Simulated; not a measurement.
# S3Nb3FeO3Ba, PBE: a self-consistent calculation at fixed positions

Program: an electronic-structure code (development build), plane waves with its own PAW datasets. The cell is a stack of two films. It was generated, and needn't be a real material.

## Input

Lengths are in Å, energies in eV and positions fractional. Keys for the starting density, mixing and convergence are left out.

```yaml
crystal:
  lattice:
    - [3.645325, -0.012524, -0.011405]
    - [0.012269, -3.585829, -0.022025]
    - [-0.039929, 0.078712, 12.929774]
  atoms:
    - { symbol: S, position: [0.953099, 0.587536, 0.059115] }
    - { symbol: S, position: [0.443098, 0.670913, 0.234859] }
    - { symbol: S, position: [0.962855, 0.613229, 0.418905] }
    - { symbol: Nb, position: [0.488998, 0.132581, 0.112888] }
    - { symbol: Nb, position: [0.023708, 0.180979, 0.299203] }
    - { symbol: Nb, position: [0.47787, 0.12071, 0.490251] }
    - { symbol: Fe, position: [0.553832, 0.922023, 0.863356] }
    - { symbol: O, position: [0.547919, 0.42582, 0.860034] }
    - { symbol: O, position: [0.061533, 0.949223, 0.875308] }
    - { symbol: O, position: [0.584755, 0.928662, 0.682757] }
    - { symbol: Ba, position: [0.003049, 0.403518, 0.680678] }
kpoints:
  mp_grid: { grid: [5, 5, 2], shift: [0.5, 0.0, 0.0] }
magnetization:
  spin_polarized: false
scf:
  occupations: { method: fermi_dirac }
  lower_state_search: "off"
hamiltonian:
  pseudopotentials: { kind: paw }
  xc: pbe
basis:
  ecutwfc: 420
```

## Result

- Free energy: -28495.8807 eV per cell, -2590.5346 eV per atom (its zero depends on the PAW datasets)
- Energy extrapolated to zero smearing: -28495.7393 eV per cell
- Valence electrons: 101
- k-points at the start of the run: 26
- Spin: not polarised

Electrons near each atom are the smooth valence density's integral over a sphere (radii in Å: S 1.32, Nb 1.40, Fe 1.40, O 0.95, Ba 1.40). The spheres may overlap, only waves up to 11 Å⁻¹ are summed, and the values aren't ionic charges.

| Atom | Electrons |
|---|---|
| S 1 | 5.38 |
| S 2 | 5.74 |
| S 3 | 5.72 |
| Nb 4 | 11.45 |
| Nb 5 | 11.65 |
| Nb 6 | 11.18 |
| Fe 7 | 17.02 |
| O 8 | 5.67 |
| O 9 | 5.61 |
| O 10 | 5.64 |
| Ba 11 | 7.60 |

Long-wave Fourier components of the smooth valence density, as its integral over the cell times exp(-iG·r), in electrons:

| h k l | d, Å | Re | Im |
|---|---|---|---|
| 0 0 1 | 12.929 | 5.93 | 3.15 |
| 0 0 2 | 6.464 | -6.94 | 12.4 |
| 0 0 3 | 4.310 | -14.8 | 2.56 |
| 1 0 0 | 3.645 | -16.1 | 3.85 |
| 0 1 0 | 3.586 | 19.4 | -7.32 |
| 1 0 -1 | 3.514 | -1.00 | 12.8 |
| 1 0 1 | 3.503 | -15.1 | -7.90 |
| 0 1 -1 | 3.466 | 13.7 | 1.27 |
| 0 1 1 | 3.444 | -5.99 | 12.3 |
| 0 0 4 | 3.232 | -17.5 | -2.66 |
| 1 0 -2 | 3.184 | -3.55 | -1.01 |
| 1 0 2 | 3.167 | -6.64 | -0.07 |
| 0 1 -2 | 3.152 | 6.06 | -8.48 |
| 0 1 2 | 3.119 | -5.48 | 6.24 |

This state isn't known to be the ground state.
